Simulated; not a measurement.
# NaCoHf2F11Te, r2SCAN: a self-consistent calculation at fixed positions

Program: an electronic-structure code (development build), plane waves with its own PAW datasets. The cell is a crystal's, with a point defect. It was generated, and needn't be a real material.

## Input

Lengths are in Å, energies in eV and positions fractional. Keys for the starting density, mixing and convergence are left out.

```yaml
crystal:
  lattice:
    - [4.829419, 3.556843, -0.002664]
    - [4.840213, -3.571403, -0.006422]
    - [3.664123, -0.009392, -7.418636]
  atoms:
    - { symbol: Na, position: [0.998402, 0.966919, 0.027486] }
    - { symbol: Co, position: [0.021545, 0.994841, 0.512333] }
    - { symbol: Hf, position: [0.505842, 0.486474, 0.763717] }
    - { symbol: Hf, position: [0.514209, 0.483701, 0.235237] }
    - { symbol: F, position: [0.504523, 0.48986, 0.489842] }
    - { symbol: F, position: [0.357108, 0.675032, 0.990749] }
    - { symbol: F, position: [0.668205, 0.339335, 0.006189] }
    - { symbol: F, position: [0.255361, 0.227338, 0.353604] }
    - { symbol: F, position: [0.737817, 0.72587, 0.661131] }
    - { symbol: F, position: [0.249995, 0.264777, 0.905008] }
    - { symbol: F, position: [0.719573, 0.724109, 0.098782] }
    - { symbol: F, position: [0.203353, 0.793003, 0.715606] }
    - { symbol: F, position: [0.181075, 0.779968, 0.306166] }
    - { symbol: F, position: [0.805619, 0.170041, 0.312567] }
    - { symbol: F, position: [0.782058, 0.246722, 0.698892] }
    - { symbol: Te, position: [0.61337, 0.940695, 0.837373] }
kpoints:
  mp_grid: { grid: [4, 3, 3], shift: [0.5, 0.5, 0.0] }
magnetization:
  spin_polarized: false
scf:
  occupations: { method: gaussian, width: 0.2292 }
  lower_state_search: "off"
hamiltonian:
  pseudopotentials: { kind: paw }
  xc: r2scan
basis:
  ecutwfc: 500
```

## Result

- Free energy: -53997.1594 eV per cell, -3374.8225 eV per atom (its zero depends on the PAW datasets)
- Energy extrapolated to zero smearing: -53997.0476 eV per cell
- Valence electrons: 171
- k-points at the start of the run: 18
- Spin: not polarised

Electrons near each atom are the smooth valence density's integral over a sphere (radii in Å: Na 1.40, Co 1.39, Hf 1.40, F 0.96, Te 1.40). The spheres may overlap, only waves up to 11 Å⁻¹ are summed, and the values aren't ionic charges.

| Atom | Electrons |
|---|---|
| Na 1 | 8.22 |
| Co 2 | 16.05 |
| Hf 3 | 24.07 |
| Hf 4 | 23.83 |
| F 5 | 6.75 |
| F 6 | 6.77 |
| F 7 | 6.76 |
| F 8 | 6.71 |
| F 9 | 6.79 |
| F 10 | 6.75 |
| F 11 | 6.81 |
| F 12 | 6.71 |
| F 13 | 6.69 |
| F 14 | 6.69 |
| F 15 | 6.84 |
| Te 16 | 14.25 |

Long-wave Fourier components of the smooth valence density, as its integral over the cell times exp(-iG·r), in electrons:

| h k l | d, Å | Re | Im |
|---|---|---|---|
| 0 0 1 | 7.415 | 5.58 | 12.3 |
| 0 1 0 | 5.511 | -17.2 | 2.93 |
| 1 0 0 | 5.499 | -38.8 | 10.2 |
| 0 1 1 | 5.180 | -15.6 | 11.8 |
| 1 0 1 | 5.165 | -28.5 | -2.92 |
| 1 1 1 | 4.776 | -15.9 | -7.49 |
| 1 1 0 | 4.333 | 70.1 | 2.06 |
| 0 1 -1 | 3.924 | -1.55 | -1.57 |
| 1 0 -1 | 3.921 | -10.7 | 14.2 |
| 1 1 2 | 3.759 | -22.7 | -16.6 |
| 0 0 2 | 3.708 | -24.1 | 8.42 |
| 0 1 2 | 3.581 | 52.7 | 8.57 |
| 1 0 2 | 3.574 | 59.7 | -16.4 |
| 1 -1 0 | 3.564 | 57.1 | -2.33 |

This state isn't known to be the ground state.
